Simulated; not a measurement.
# Ir2CBCe, a composed functional: a self-consistent calculation at fixed positions

Program: an electronic-structure code (development build), plane waves with its own PAW datasets. The cell is a crystal's, with a point defect. It was generated, and needn't be a real material.

## Input

Lengths are in Å, energies in eV and positions fractional. Keys for the starting density, mixing and convergence are left out.

```yaml
crystal:
  lattice:
    - [-0.006187, 3.724025, 0.045436]
    - [3.753431, -0.006187, 0.035584]
    - [1.825747, 1.797789, -4.991566]
  atoms:
    - { symbol: Ir, position: [0.742751, 0.229655, 0.50018] }
    - { symbol: Ir, position: [0.253651, 0.719985, 0.509284] }
    - { symbol: C, position: [0.012517, 0.994649, 0.985711] }
    - { symbol: B, position: [0.173626, 0.153476, 0.698476] }
    - { symbol: Ce, position: [0.516181, 0.513639, 0.998689] }
kpoints:
  mp_grid: { grid: [3, 3, 2], shift: [0, 0, 0] }
magnetization:
  spin_polarized: false
scf:
  occupations: { method: fermi_dirac }
hamiltonian:
  pseudopotentials: { kind: paw }
  xc:
    exchange: pbe
    correlation: pbe
    exx: [{ coeff: 0.314, omega: 0.837 }, { coeff: 0.065 }]
basis:
  ecutwfc: 420
```

## Result

The hybrid ran on the mesh above. Its free energy and density were then corrected to a 5×5×4 mesh, by adding the change that a PBE run showed between the two meshes.

- Free energy: -30859.0069 eV per cell, -6171.8014 eV per atom (its zero depends on the PAW datasets)
- Valence electrons: 53
- k-points at the start of the run: 10
- Spin: not polarised

Electrons near each atom are the smooth valence density's integral over a sphere (radii in Å: Ir 1.40, C 1.06, B 1.15, Ce 1.40). The spheres may overlap, only waves up to 11 Å⁻¹ are summed, and the values aren't ionic charges.

| Atom | Electrons |
|---|---|
| Ir 1 | 16.34 |
| Ir 2 | 16.36 |
| C 3 | 3.86 |
| B 4 | 3.97 |
| Ce 5 | 9.30 |

Long-wave Fourier components of the smooth valence density, as its integral over the cell times exp(-iG·r), in electrons:

| h k l | d, Å | Re | Im |
|---|---|---|---|
| 0 0 1 | 5.030 | -16.9 | 3.36 |
| 0 1 0 | 3.538 | -2.68 | -0.85 |
| 1 0 0 | 3.520 | -2.93 | -1.09 |
| 0 1 1 | 3.494 | -1.78 | 2.13 |
| 1 0 1 | 3.464 | -0.17 | 1.71 |
| 1 -1 0 | 2.648 | -10.6 | 2.12 |
| 1 1 1 | 2.638 | -10.6 | -3.15 |
| 0 1 -1 | 2.525 | -1.17 | 0.12 |
| 1 0 -1 | 2.523 | -2.07 | -0.10 |
| 0 0 2 | 2.515 | 20.2 | -1.29 |
| 0 1 2 | 2.477 | -1.59 | 0.93 |
| 1 0 2 | 2.462 | -3.33 | 0.90 |
| 1 1 0 | 2.366 | 18.6 | 1.30 |
| 1 -1 -1 | 2.347 | 18.5 | -2.87 |

This state isn't known to be the ground state.
